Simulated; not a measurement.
# LaPb2, r2SCAN0: a self-consistent calculation at fixed positions

Program: an electronic-structure code (development build), plane waves with its own PAW datasets. The cell is a known structure type with other elements put in, then strained and with its atoms displaced. It was generated, and needn't be a real material.

## Input

Lengths are in Å, energies in eV and positions fractional. Keys for the starting density, mixing and convergence are left out.

```yaml
crystal:
  lattice:
    - [-0.027615, 3.327243, 3.287507]
    - [3.50786, -0.175215, 3.435107]
    - [3.239196, 3.206179, 0.093449]
  atoms:
    - { symbol: La, position: [0.989854, 0.040195, 0.982649] }
    - { symbol: Pb, position: [0.27588, 0.2569, 0.209404] }
    - { symbol: Pb, position: [0.709417, 0.810194, 0.734785] }
kpoints:
  mp_grid: { grid: [3, 3, 3], shift: [0, 0, 0] }
magnetization:
  spin_polarized: false
scf:
  occupations: { method: fermi_dirac }
hamiltonian:
  pseudopotentials: { kind: paw }
  xc: r2scan0
basis:
  ecutwfc: 500
```

## Result

The hybrid ran on the mesh above. Its free energy and density were then corrected to a 5×5×5 mesh, by adding the change that an r2SCAN run showed between the two meshes.

- Free energy: -30098.4555 eV per cell, -10032.8185 eV per atom (its zero depends on the PAW datasets)
- Valence electrons: 39
- k-points at the start of the run: 14
- Spin: not polarised

Electrons near each atom are the smooth valence density's integral over a sphere (radii in Å: La 1.40, Pb 1.40). The spheres may overlap, only waves up to 11 Å⁻¹ are summed, and the values aren't ionic charges.

| Atom | Electrons |
|---|---|
| La 1 | 8.69 |
| Pb 2 | 12.43 |
| Pb 3 | 12.42 |

Long-wave Fourier components of the smooth valence density, as its integral over the cell times exp(-iG·r), in electrons:

| h k l | d, Å | Re | Im |
|---|---|---|---|
| 0 1 0 | 4.095 | 9.12 | -2.22 |
| 1 0 0 | 3.862 | 1.82 | 0.19 |
| 1 1 1 | 3.824 | 4.90 | -0.47 |
| 0 0 1 | 3.683 | 6.73 | 0.82 |
| 0 1 1 | 3.371 | -11.5 | -0.11 |
| 1 0 1 | 3.345 | -11.5 | -2.82 |
| 1 1 0 | 3.308 | -11.7 | 1.83 |
| 1 -1 0 | 2.485 | 13.3 | 3.67 |
| 1 2 1 | 2.450 | 13.7 | -3.13 |
| 0 1 -1 | 2.366 | 12.5 | -5.05 |
| 2 1 1 | 2.338 | 13.0 | 0.58 |
| 1 0 -1 | 2.282 | 12.1 | -1.41 |
| 1 1 2 | 2.277 | 12.4 | 2.00 |
| 0 2 1 | 2.124 | -2.10 | 0.26 |

This state isn't known to be the ground state.
